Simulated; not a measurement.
# Co2Br2O6, PBE: a self-consistent calculation at fixed positions

Program: an electronic-structure code (development build), plane waves with its own PAW datasets. The cell is a known structure type with other elements put in, at an estimated volume. It was generated, and needn't be a real material.

## Input

Lengths are in Å, energies in eV and positions fractional. Keys for the starting density, mixing and convergence are left out.

```yaml
crystal:
  lattice:
    - [5.51331309, 0.0, 0.0]
    - [-2.75665654, 4.77467291, 0.0]
    - [0.0, -3.18311055, 5.89870544]
  atoms:
    - { symbol: Co, position: [0.0, 0.0, 0.0], spin: 3.0 }
    - { symbol: Co, position: [0.5, 0.0, 0.5], spin: 3.0 }
    - { symbol: Br, position: [0.25, 0.5, 0.75] }
    - { symbol: Br, position: [0.75, 0.5, 0.25] }
    - { symbol: O, position: [0.9734, 0.2234, 0.75] }
    - { symbol: O, position: [0.5266, 0.5, 0.75] }
    - { symbol: O, position: [0.25, 0.7766, 0.75] }
    - { symbol: O, position: [0.0266, 0.7766, 0.25] }
    - { symbol: O, position: [0.4734, 0.5, 0.25] }
    - { symbol: O, position: [0.75, 0.2234, 0.25] }
kpoints:
  mp_grid: { grid: [4, 4, 3], shift: [0.0, 0.5, 0.0] }
magnetization:
  spin_polarized: true
  magnetic_field: 3.17
scf:
  occupations: { method: fermi_dirac }
hamiltonian:
  pseudopotentials: { kind: paw }
  xc: pbe
basis:
  ecutwfc: 420
```

## Result

- Free energy: -19194.4711 eV per cell, -1919.4471 eV per atom (its zero depends on the PAW datasets)
- Energy extrapolated to zero smearing: -19194.3301 eV per cell
- Valence electrons: 84
- k-points at the start of the run: 24 (the crystal's symmetry wasn't imposed)
- Spin: collinear
- Total spin moment of the cell: about 1.7 μB

Electrons near each atom are the smooth valence density's integral over a sphere (radii in Å: Co 1.39, Br 1.40, O 0.95). The spheres may overlap, only waves up to 11 Å⁻¹ are summed, and the values aren't ionic charges. The spin moments are the program's own, from other spheres that don't overlap.

| Atom | Electrons | Spin moment, μB |
|---|---|---|
| Co 1 | 15.73 | 2.06 |
| Co 2 | 15.73 | 2.06 |
| Br 3 | 10.22 | -0.11 |
| Br 4 | 10.22 | -0.11 |
| O 5 | 5.89 | -0.19 |
| O 6 | 5.89 | -0.19 |
| O 7 | 5.89 | -0.19 |
| O 8 | 5.89 | -0.19 |
| O 9 | 5.89 | -0.19 |
| O 10 | 5.89 | -0.19 |

Long-wave Fourier components of the smooth valence density, as its integral over the cell times exp(-iG·r), in electrons:

| h k l | d, Å | Re | Im |
|---|---|---|---|
| 0 1 0 | 4.202 | 13.5 | 0.00 |
| 1 0 -1 | 4.202 | 13.5 | 0.00 |
| 1 -1 1 | 4.202 | 13.5 | 0.00 |
| 1 0 1 | 3.245 | 37.8 | 0.00 |
| 1 -1 -1 | 3.245 | 37.8 | 0.00 |
| 0 1 -2 | 3.245 | 37.8 | 0.00 |
| 0 0 2 | 2.949 | -5.99 | 0.00 |
| 1 1 -1 | 2.757 | 17.7 | 0.00 |
| 1 -2 1 | 2.757 | 17.7 | 0.00 |
| 2 -1 0 | 2.757 | 17.7 | 0.00 |
| 1 1 0 | 2.497 | 17.8 | 0.00 |
| 1 -2 0 | 2.497 | -17.8 | 0.00 |
| 1 1 -2 | 2.497 | -17.8 | 0.00 |
| 1 -2 2 | 2.497 | 17.8 | 0.00 |

This state isn't known to be the ground state.
